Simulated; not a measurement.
# Au4Pb4Tb4, PBE: a self-consistent calculation at fixed positions

Program: an electronic-structure code (development build), plane waves with its own PAW datasets. The cell is strained, with displaced atoms. It was generated, and needn't be a real material.

## Input

Lengths are in Å, energies in eV and positions fractional. Keys for the starting density, mixing and convergence are left out.

```yaml
crystal:
  lattice:
    - [-3.253587, 3.426092, 6.824912]
    - [3.456673, -3.273394, 6.850106]
    - [3.385457, 3.380069, 0.088946]
  atoms:
    - { symbol: Au, position: [0.133018, 0.123929, 0.505518] }
    - { symbol: Au, position: [0.138746, 0.62014, 0.980016] }
    - { symbol: Au, position: [0.631783, 0.132475, 0.995781] }
    - { symbol: Au, position: [0.639543, 0.618604, 0.493262] }
    - { symbol: Pb, position: [0.995521, 0.002995, 0.990158] }
    - { symbol: Pb, position: [0.008604, 0.495578, 0.502273] }
    - { symbol: Pb, position: [0.501962, 0.006074, 0.505267] }
    - { symbol: Pb, position: [0.499449, 0.503557, 0.997149] }
    - { symbol: Tb, position: [0.238949, 0.248798, 0.996569] }
    - { symbol: Tb, position: [0.251792, 0.75519, 0.49302] }
    - { symbol: Tb, position: [0.747616, 0.250281, 0.514463] }
    - { symbol: Tb, position: [0.749159, 0.750344, 0.004764] }
kpoints:
  mp_grid: { grid: [3, 3, 4], shift: [0.0, 0.0, 0.5] }
magnetization:
  spin_polarized: false
scf:
  occupations: { method: fermi_dirac }
  lower_state_search: "off"
hamiltonian:
  pseudopotentials: { kind: paw }
  xc: pbe
basis:
  ecutwfc: 420
```

## Result

- Free energy: -139984.6956 eV per cell, -11665.3913 eV per atom (its zero depends on the PAW datasets)
- Energy extrapolated to zero smearing: -139982.9752 eV per cell
- Valence electrons: 208
- k-points at the start of the run: 18
- Spin: not polarised

Electrons near each atom are the smooth valence density's integral over a sphere (radii in Å: Au 1.40, Pb 1.40, Tb 1.40). The spheres may overlap, only waves up to 11 Å⁻¹ are summed, and the values aren't ionic charges.

| Atom | Electrons |
|---|---|
| Au 1 | 18.03 |
| Au 2 | 17.99 |
| Au 3 | 18.01 |
| Au 4 | 18.00 |
| Pb 5 | 12.16 |
| Pb 6 | 12.15 |
| Pb 7 | 12.14 |
| Pb 8 | 12.15 |
| Tb 9 | 16.91 |
| Tb 10 | 16.89 |
| Tb 11 | 16.93 |
| Tb 12 | 16.88 |

Long-wave Fourier components of the smooth valence density, as its integral over the cell times exp(-iG·r), in electrons:

| h k l | d, Å | Re | Im |
|---|---|---|---|
| 0 1 0 | 7.810 | -0.68 | -2.18 |
| 1 0 0 | 7.772 | 0.60 | -0.21 |
| 1 1 0 | 6.834 | 0.92 | -1.11 |
| 0 0 1 | 4.782 | -0.07 | 4.19 |
| 1 -1 0 | 4.741 | -0.05 | 0.65 |
| 0 1 1 | 4.119 | 1.78 | 0.47 |
| 1 2 0 | 4.115 | 0.91 | 0.14 |
| 1 0 1 | 4.109 | 1.05 | 1.89 |
| 2 1 0 | 4.098 | -2.58 | -0.10 |
| 0 1 -1 | 4.038 | -3.15 | -0.21 |
| 1 0 -1 | 4.037 | -0.48 | -1.89 |
| 1 1 1 | 3.988 | -16.2 | 56.8 |
| 0 2 0 | 3.905 | -16.5 | -56.7 |
| 2 0 0 | 3.886 | -24.9 | -58.8 |

This state isn't known to be the ground state.
